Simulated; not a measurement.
# Ce2Sb2, r2SCAN +U with spin-orbit coupling: a self-consistent calculation at fixed positions

Program: an electronic-structure code (development build), plane waves with its own PAW datasets. The cell is a known structure type with other elements put in, at an estimated volume. It was generated, and needn't be a real material.

## Input

Lengths are in Å, energies in eV and positions fractional. Keys for the starting density, mixing and convergence are left out.

```yaml
crystal:
  lattice:
    - [4.751542, 0.0, 0.0]
    - [-2.375771, 4.114957, 0.0]
    - [0.0, 0.0, 6.762659]
  atoms:
    - { symbol: Ce, position: [0.0, 0.0, 0.0] }
    - { symbol: Ce, position: [0.0, 0.0, 0.5] }
    - { symbol: Sb, position: [0.33333, 0.66667, 0.25] }
    - { symbol: Sb, position: [0.66666, 0.33333, 0.75] }
kpoints:
  mp_grid: { grid: [5, 5, 3], shift: [0.0, 0.0, 0.0] }
magnetization:
  noncollinear: true
  spin_orbit: true
scf:
  occupations: { method: fermi_dirac }
hamiltonian:
  pseudopotentials: { kind: paw_fr }
  xc: r2scan
  hubbard:
    projectors: all-electron-ortho-atomic
    sites: [{ species: Ce, l: f, u: 3.22, j: 0.4 }]
basis:
  ecutwfc: 500
```

## Result

- Free energy: -26128.5057 eV per cell, -6532.1264 eV per atom (its zero depends on the PAW datasets)
- Energy extrapolated to zero smearing: -26128.3865 eV per cell
- Valence electrons: 54
- k-points at the start of the run: 10
- Spin: spinor wavefunctions, with every site's spin moment under 0.01 μB

Electrons near each atom are the smooth valence density's integral over a sphere (radii in Å: Ce 1.40, Sb 1.40). The spheres may overlap, only waves up to 11 Å⁻¹ are summed, and the values aren't ionic charges.

| Atom | Electrons |
|---|---|
| Ce 1 | 9.26 |
| Ce 2 | 9.26 |
| Sb 3 | 13.28 |
| Sb 4 | 13.28 |

Eigenvalues of the Hubbard occupation matrices (spin and orbital together):

- Ce 1 4f: 0.01 0.01 0.01 0.01 0.01 0.01 0.01 0.01 0.02 0.02 0.03 0.03 0.36 0.36
- Ce 2 4f: 0.01 0.01 0.01 0.01 0.01 0.01 0.01 0.01 0.02 0.02 0.03 0.03 0.36 0.36

Long-wave Fourier components of the smooth valence density, as its integral over the cell times exp(-iG·r), in electrons:

| h k l | d, Å | Re | Im |
|---|---|---|---|
| 0 1 0 | 4.115 | 2.53 | 0.00 |
| 1 0 0 | 4.115 | 2.53 | 0.00 |
| 1 -1 0 | 4.115 | 2.53 | 0.00 |
| 0 1 1 | 3.515 | 17.5 | 0.00 |
| 0 1 -1 | 3.515 | -17.5 | 0.00 |
| 1 0 1 | 3.515 | -17.5 | 0.00 |
| 1 0 -1 | 3.515 | 17.5 | 0.00 |
| 1 -1 1 | 3.515 | 17.5 | 0.00 |
| 1 -1 -1 | 3.515 | -17.5 | 0.00 |
| 0 0 2 | 3.381 | -9.03 | 0.00 |
| 0 1 2 | 2.612 | 14.6 | 0.00 |
| 0 1 -2 | 2.612 | 14.6 | 0.00 |
| 1 0 2 | 2.612 | 14.6 | 0.00 |
| 1 0 -2 | 2.612 | 14.6 | 0.00 |

A later search on this cell and these settings reached a state 498 meV per atom lower, so the state above isn't the ground state. An open f shell has many self-consistent states, and a run often ends in a higher one.
